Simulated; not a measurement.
# O10Nd2Ba2Ir4, PBE: a self-consistent calculation at fixed positions

Program: an electronic-structure code (development build), plane waves with its own PAW datasets. The cell is a slab in vacuum. It was generated, and needn't be a real material.

## Input

Lengths are in Å, energies in eV and positions fractional. Keys for the starting density, mixing and convergence are left out.

```yaml
crystal:
  lattice:
    - [4.06722, 0.0, 0.0]
    - [0.055771, -7.745214, 0.0]
    - [0.0, 0.0, 15.180984]
  atoms:
    - { symbol: O, position: [0.912293, 0.462282, 0.19991] }
    - { symbol: O, position: [0.0003, 0.479459, 0.466609] }
    - { symbol: O, position: [0.527108, 0.2105, 0.195508] }
    - { symbol: O, position: [0.50944, 0.185801, 0.470001] }
    - { symbol: O, position: [0.510754, 0.789404, 0.192702] }
    - { symbol: O, position: [0.512902, 0.800669, 0.460915] }
    - { symbol: O, position: [0.018418, 0.19478, 0.06143] }
    - { symbol: O, position: [0.057292, 0.189676, 0.332236] }
    - { symbol: O, position: [0.024016, 0.81617, 0.057784] }
    - { symbol: O, position: [0.9854, 0.787515, 0.341693] }
    - { symbol: Nd, position: [0.538089, 0.992537, 0.057337] }
    - { symbol: Nd, position: [0.456603, 0.031247, 0.326522] }
    - { symbol: Ba, position: [0.520418, 0.508139, 0.066552] }
    - { symbol: Ba, position: [0.496471, 0.504892, 0.329962] }
    - { symbol: Ir, position: [0.013684, 0.257386, 0.202657] }
    - { symbol: Ir, position: [0.950898, 0.248276, 0.468181] }
    - { symbol: Ir, position: [0.90868, 0.767424, 0.207595] }
    - { symbol: Ir, position: [0.9901, 0.728207, 0.465396] }
kpoints:
  mp_grid: { grid: [5, 3, 1], shift: [0.0, 0.0, 0.0] }
magnetization:
  spin_polarized: false
scf:
  occupations: { method: fermi_dirac }
  lower_state_search: "off"
hamiltonian:
  pseudopotentials: { kind: paw }
  xc: pbe
basis:
  ecutwfc: 420
```

## Result

- Free energy: -79965.1683 eV per cell, -4442.5094 eV per atom (its zero depends on the PAW datasets)
- Energy extrapolated to zero smearing: -79964.3968 eV per cell
- Valence electrons: 176
- k-points at the start of the run: 8
- Spin: not polarised

Electrons near each atom are the smooth valence density's integral over a sphere (radii in Å: O 0.95, Nd 1.40, Ba 1.40, Ir 1.40). The spheres may overlap, only waves up to 11 Å⁻¹ are summed, and the values aren't ionic charges.

| Atom | Electrons |
|---|---|
| O 1 | 6.00 |
| O 2 | 5.79 |
| O 3 | 5.68 |
| O 4 | 5.64 |
| O 5 | 5.96 |
| O 6 | 5.55 |
| O 7 | 5.53 |
| O 8 | 5.75 |
| O 9 | 5.54 |
| O 10 | 5.68 |
| Nd 11 | 11.48 |
| Nd 12 | 11.69 |
| Ba 13 | 7.35 |
| Ba 14 | 7.42 |
| Ir 15 | 17.00 |
| Ir 16 | 16.36 |
| Ir 17 | 16.73 |
| Ir 18 | 16.11 |

Long-wave Fourier components of the smooth valence density, as its integral over the cell times exp(-iG·r), in electrons:

| h k l | d, Å | Re | Im |
|---|---|---|---|
| 0 0 1 | 15.181 | -19.5 | -103 |
| 0 1 0 | 7.745 | 10.3 | -3.13 |
| 0 0 2 | 7.590 | 10.8 | -2.97 |
| 0 1 1 | 6.899 | 5.07 | -5.07 |
| 0 1 -1 | 6.899 | 9.77 | 7.72 |
| 0 1 2 | 5.421 | 0.33 | 2.34 |
| 0 1 -2 | 5.421 | 1.91 | 1.38 |
| 0 0 3 | 5.060 | -30.8 | -23.3 |
| 0 1 3 | 4.236 | 17.1 | -2.84 |
| 0 1 -3 | 4.236 | 12.2 | 7.06 |
| 1 0 0 | 4.067 | 28.7 | 12.3 |
| 1 0 1 | 3.929 | -8.10 | -14.5 |
| 1 0 -1 | 3.929 | -22.7 | 15.8 |
| 0 2 0 | 3.873 | -43.7 | -0.78 |

This state isn't known to be the ground state.
